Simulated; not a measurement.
# Br4Sn4Na4, PBE: a self-consistent calculation at fixed positions

Program: an electronic-structure code (development build), plane waves with its own PAW datasets. The cell is a known structure type with other elements put in, then strained and with its atoms displaced. It was generated, and needn't be a real material.

## Input

Lengths are in Å, energies in eV and positions fractional. Keys for the starting density, mixing and convergence are left out.

```yaml
crystal:
  lattice:
    - [7.776177, 0.065597, -0.043625]
    - [0.070967, 8.759893, 0.010817]
    - [-0.026434, 0.006059, 4.969425]
  atoms:
    - { symbol: Br, position: [0.209415, 0.382736, 0.240602] }
    - { symbol: Br, position: [0.800874, 0.616569, 0.721963] }
    - { symbol: Br, position: [0.699481, 0.130171, 0.216948] }
    - { symbol: Br, position: [0.298947, 0.879499, 0.723294] }
    - { symbol: Sn, position: [0.315373, 0.04833, 0.259027] }
    - { symbol: Sn, position: [0.671018, 0.936032, 0.725859] }
    - { symbol: Sn, position: [0.826839, 0.450899, 0.236231] }
    - { symbol: Sn, position: [0.153246, 0.55557, 0.750626] }
    - { symbol: Na, position: [0.482974, 0.671164, 0.24838] }
    - { symbol: Na, position: [0.530603, 0.330548, 0.744936] }
    - { symbol: Na, position: [0.993814, 0.839538, 0.225059] }
    - { symbol: Na, position: [0.992162, 0.165378, 0.760075] }
kpoints:
  mp_grid: { grid: [3, 2, 4], shift: [0.0, 0.5, 0.5] }
magnetization:
  spin_polarized: false
scf:
  occupations: { method: fermi_dirac }
  lower_state_search: "off"
hamiltonian:
  pseudopotentials: { kind: paw }
  xc: pbe
basis:
  ecutwfc: 420
```

## Result

- Free energy: -41175.6640 eV per cell, -3431.3053 eV per atom (its zero depends on the PAW datasets)
- Energy extrapolated to zero smearing: -41175.5645 eV per cell
- Valence electrons: 120
- k-points at the start of the run: 12
- Spin: not polarised

Electrons near each atom are the smooth valence density's integral over a sphere (radii in Å: Br 1.40, Sn 1.40, Na 1.40). The spheres may overlap, only waves up to 11 Å⁻¹ are summed, and the values aren't ionic charges.

| Atom | Electrons |
|---|---|
| Br 1 | 6.06 |
| Br 2 | 6.10 |
| Br 3 | 6.06 |
| Br 4 | 6.09 |
| Sn 5 | 12.13 |
| Sn 6 | 12.11 |
| Sn 7 | 12.14 |
| Sn 8 | 12.12 |
| Na 9 | 8.21 |
| Na 10 | 8.19 |
| Na 11 | 8.23 |
| Na 12 | 8.21 |

Long-wave Fourier components of the smooth valence density, as its integral over the cell times exp(-iG·r), in electrons:

| h k l | d, Å | Re | Im |
|---|---|---|---|
| 0 1 0 | 8.759 | 0.02 | 1.30 |
| 1 0 0 | 7.775 | 1.93 | 1.68 |
| 1 1 0 | 5.863 | -8.28 | -1.84 |
| 1 -1 0 | 5.768 | -11.6 | -1.66 |
| 0 0 1 | 4.969 | -0.14 | -0.17 |
| 0 2 0 | 4.380 | 18.5 | 1.26 |
| 0 1 1 | 4.327 | -1.97 | -2.04 |
| 0 1 -1 | 4.317 | -1.06 | -1.42 |
| 1 0 -1 | 4.208 | 6.23 | -0.34 |
| 1 0 1 | 4.166 | -0.29 | 1.39 |
| 2 0 0 | 3.888 | -6.20 | -1.78 |
| 1 2 0 | 3.843 | -4.80 | -3.60 |
| 1 1 -1 | 3.803 | 22.9 | 2.10 |
| 1 -2 0 | 3.789 | 10.6 | 0.54 |

This state isn't known to be the ground state.
